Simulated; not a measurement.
# ScSe, r2SCANh: a self-consistent calculation at fixed positions

Program: an electronic-structure code (development build), plane waves with its own PAW datasets. The cell is a known structure type with other elements put in, then strained and with its atoms displaced. It was generated, and needn't be a real material.

## Input

Lengths are in Å, energies in eV and positions fractional. Keys for the starting density, mixing and convergence are left out.

```yaml
crystal:
  lattice:
    - [0.010838, 2.636811, 2.589142]
    - [2.553479, 0.072081, 2.527899]
    - [2.662426, 2.684515, -0.036866]
  atoms:
    - { symbol: Sc, position: [0.456795, 0.455266, 0.491013] }
    - { symbol: Se, position: [0.913664, 0.016255, 0.052144] }
kpoints:
  mp_grid: { grid: [4, 4, 4], shift: [0, 0, 0] }
magnetization:
  spin_polarized: false
scf:
  occupations: { method: fermi_dirac }
hamiltonian:
  pseudopotentials: { kind: paw }
  xc: r2scanh
basis:
  ecutwfc: 500
```

## Result

The hybrid ran on the mesh above. Its free energy and density were then corrected to a 6×6×6 mesh, by adding the change that an r2SCAN run showed between the two meshes.

- Free energy: -7620.8584 eV per cell, -3810.4292 eV per atom (its zero depends on the PAW datasets)
- Valence electrons: 27
- k-points at the start of the run: 36
- Spin: not polarised

Electrons near each atom are the smooth valence density's integral over a sphere (radii in Å: Sc 1.40, Se 1.40). The spheres may overlap, only waves up to 11 Å⁻¹ are summed, and the values aren't ionic charges.

| Atom | Electrons |
|---|---|
| Sc 1 | 9.94 |
| Se 2 | 15.57 |

Long-wave Fourier components of the smooth valence density, as the integral over the cell of the density times exp(-iG·r), in electrons:

| h k l | d, Å | Re | Im |
|---|---|---|---|
| 0 0 1 | 3.077 | 4.07 | -4.00 |
| 1 1 1 | 3.019 | 5.71 | -2.46 |
| 1 0 0 | 3.004 | 3.27 | 3.99 |
| 0 1 0 | 2.910 | 4.75 | -2.84 |
| 1 0 1 | 2.622 | 15.0 | 3.93 |
| 0 1 1 | 2.599 | 14.2 | -2.25 |
| 1 1 0 | 2.575 | 13.6 | 7.07 |
| 1 1 2 | 1.890 | 10.1 | 0.72 |
| 1 0 -1 | 1.865 | 8.21 | 6.32 |
| 2 1 1 | 1.847 | 8.01 | 7.17 |
| 0 1 -1 | 1.828 | 10.4 | 2.38 |
| 1 -1 0 | 1.805 | 9.03 | 4.18 |
| 1 2 1 | 1.795 | 9.10 | 2.72 |
| 0 1 2 | 1.603 | 1.76 | -5.18 |

This state isn't known to be the ground state.
